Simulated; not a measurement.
# Li3PrMn2, PBE +U: a self-consistent calculation at fixed positions

Program: an electronic-structure code (development build), plane waves with its own PAW datasets. The cell is a known structure type with other elements put in, at an estimated volume. It was generated, and needn't be a real material.

## Input

Lengths are in Å, energies in eV and positions fractional. Keys for the starting density, mixing and convergence are left out.

```yaml
crystal:
  lattice:
    - [2.07946945, 3.60174416, 0.0]
    - [-2.07946945, 3.60174416, 0.0]
    - [0.0, 0.0, 6.62532404]
  atoms:
    - { symbol: Li, position: [0.3333, 0.3334, 0.644], spin: 0.0 }
    - { symbol: Li, position: [0.6667, 0.6666, 0.356], spin: 0.0 }
    - { symbol: Li, position: [0.0, 0.0, 0.5], spin: 0.0 }
    - { symbol: Pr, position: [0.0, 0.0, 0.0], spin: 2.0 }
    - { symbol: Mn, position: [0.3333, 0.3334, 0.25219], spin: -4.5 }
    - { symbol: Mn, position: [0.6667, 0.6666, 0.74781], spin: 4.5 }
kpoints:
  mp_grid: { grid: [5, 5, 3], shift: [0.0, 0.0, 0.5] }
magnetization:
  spin_polarized: true
scf:
  occupations: { method: fermi_dirac, width: 0.105 }
hamiltonian:
  pseudopotentials: { kind: paw }
  xc: pbe
  hubbard:
    projectors: all-electron-ortho-atomic
    sites:
      - { species: Mn, l: d, u_eff: 1.09 }
      - { species: Pr, l: f, u_eff: 6.48 }
basis:
  ecutwfc: 420
```

## Result

- Free energy: -15341.5270 eV per cell, -2556.9212 eV per atom (its zero depends on the PAW datasets)
- Energy extrapolated to zero smearing: -15341.4212 eV per cell
- Valence electrons: 52
- k-points at the start of the run: 38 (the crystal's symmetry wasn't imposed)
- Spin: collinear
- Total spin moment of the cell: about -4.4 μB

Electrons near each atom are the smooth valence density's integral over a sphere (radii in Å: Li 1.40, Pr 1.40, Mn 1.40). The spheres may overlap, only waves up to 11 Å⁻¹ are summed, and the values aren't ionic charges. The spin moments are the program's own, from other spheres that don't overlap.

| Atom | Electrons | Spin moment, μB |
|---|---|---|
| Li 1 | 3.09 | 0.04 |
| Li 2 | 3.09 | 0.04 |
| Li 3 | 2.92 | 0.10 |
| Pr 4 | 10.56 | 2.28 |
| Mn 5 | 14.18 | -3.58 |
| Mn 6 | 14.18 | -3.58 |

Long-wave Fourier components of the smooth valence density, as its integral over the cell times exp(-iG·r), in electrons:

| h k l | d, Å | Re | Im |
|---|---|---|---|
| 0 0 1 | 6.625 | 4.38 | 0.00 |
| 0 1 0 | 3.602 | -4.42 | 0.00 |
| 1 0 0 | 3.602 | -4.40 | 0.00 |
| 1 1 0 | 3.602 | -4.40 | 0.00 |
| 0 0 2 | 3.313 | -14.5 | 0.00 |
| 0 1 1 | 3.164 | -10.4 | 0.00 |
| 0 1 -1 | 3.164 | 21.2 | 0.00 |
| 1 0 1 | 3.164 | -10.5 | 0.00 |
| 1 0 -1 | 3.164 | 21.2 | 0.00 |
| 1 1 1 | 3.164 | 21.2 | 0.00 |
| 1 1 -1 | 3.164 | -10.4 | 0.00 |
| 0 1 2 | 2.438 | 12.5 | 0.00 |
| 0 1 -2 | 2.438 | 17.2 | 0.00 |
| 1 0 2 | 2.438 | 12.5 | 0.00 |

This state isn't known to be the ground state. An open f shell has many self-consistent states, and a run often ends in a higher one.
